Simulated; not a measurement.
# Y2As2, a composed functional: a self-consistent calculation at fixed positions

Program: an electronic-structure code (development build), plane waves with its own PAW datasets. The cell is strained, with displaced atoms. It was generated, and needn't be a real material.

## Input

Lengths are in Å, energies in eV and positions fractional. Keys for the starting density, mixing and convergence are left out.

```yaml
crystal:
  lattice:
    - [-2.93704, -0.040454, 2.933277]
    - [2.850783, 0.05121, 2.84702]
    - [0.091663, 5.736053, 0.010756]
  atoms:
    - { symbol: "Y", position: [0.024553, 0.991656, 0.577485] }
    - { symbol: "Y", position: [0.559282, 0.489267, 0.931476] }
    - { symbol: As, position: [0.930478, 0.986494, 0.024732] }
    - { symbol: As, position: [0.485306, 0.542487, 0.520555] }
kpoints:
  mp_grid: { grid: [4, 5, 3], shift: [0.5, 0.0, 0.5] }
magnetization:
  spin_polarized: false
scf:
  occupations: { method: fermi_dirac }
  lower_state_search: "off"
hamiltonian:
  pseudopotentials: { kind: paw }
  xc: { exchange: r2scan, correlation: pbe }
basis:
  ecutwfc: 500
```

## Result

- Free energy: -17451.4312 eV per cell, -4362.8578 eV per atom (its zero depends on the PAW datasets)
- Energy extrapolated to zero smearing: -17451.4310 eV per cell
- Valence electrons: 52
- k-points at the start of the run: 30
- Spin: not polarised

Electrons near each atom are the smooth valence density's integral over a sphere (radii in Å: Y 1.40, As 1.40). The spheres may overlap, only waves up to 11 Å⁻¹ are summed, and the values aren't ionic charges.

| Atom | Electrons |
|---|---|
| Y 1 | 8.93 |
| Y 2 | 9.16 |
| As 3 | 14.45 |
| As 4 | 14.51 |

Long-wave Fourier components of the smooth valence density, as its integral over the cell times exp(-iG·r), in electrons:

| h k l | d, Å | Re | Im |
|---|---|---|---|
| 0 0 1 | 5.734 | 0.23 | 7.30 |
| 1 0 0 | 4.150 | -0.74 | 5.55 |
| 0 1 0 | 4.028 | 0.35 | 4.10 |
| 1 0 -1 | 3.394 | 10.2 | 11.0 |
| 0 1 1 | 3.336 | 10.4 | -5.33 |
| 1 0 1 | 3.331 | 10.8 | 5.83 |
| 0 1 -1 | 3.257 | 10.8 | 0.17 |
| 1 -1 0 | 2.892 | 28.0 | 3.82 |
| 1 1 0 | 2.889 | 28.1 | 1.23 |
| 0 0 2 | 2.867 | 24.8 | -5.85 |
| 1 -1 -1 | 2.616 | -1.42 | -4.57 |
| 1 1 1 | 2.585 | 0.48 | 9.07 |
| 1 1 -1 | 2.575 | -2.78 | 1.43 |
| 1 -1 1 | 2.550 | 1.02 | 2.54 |

This state isn't known to be the ground state.
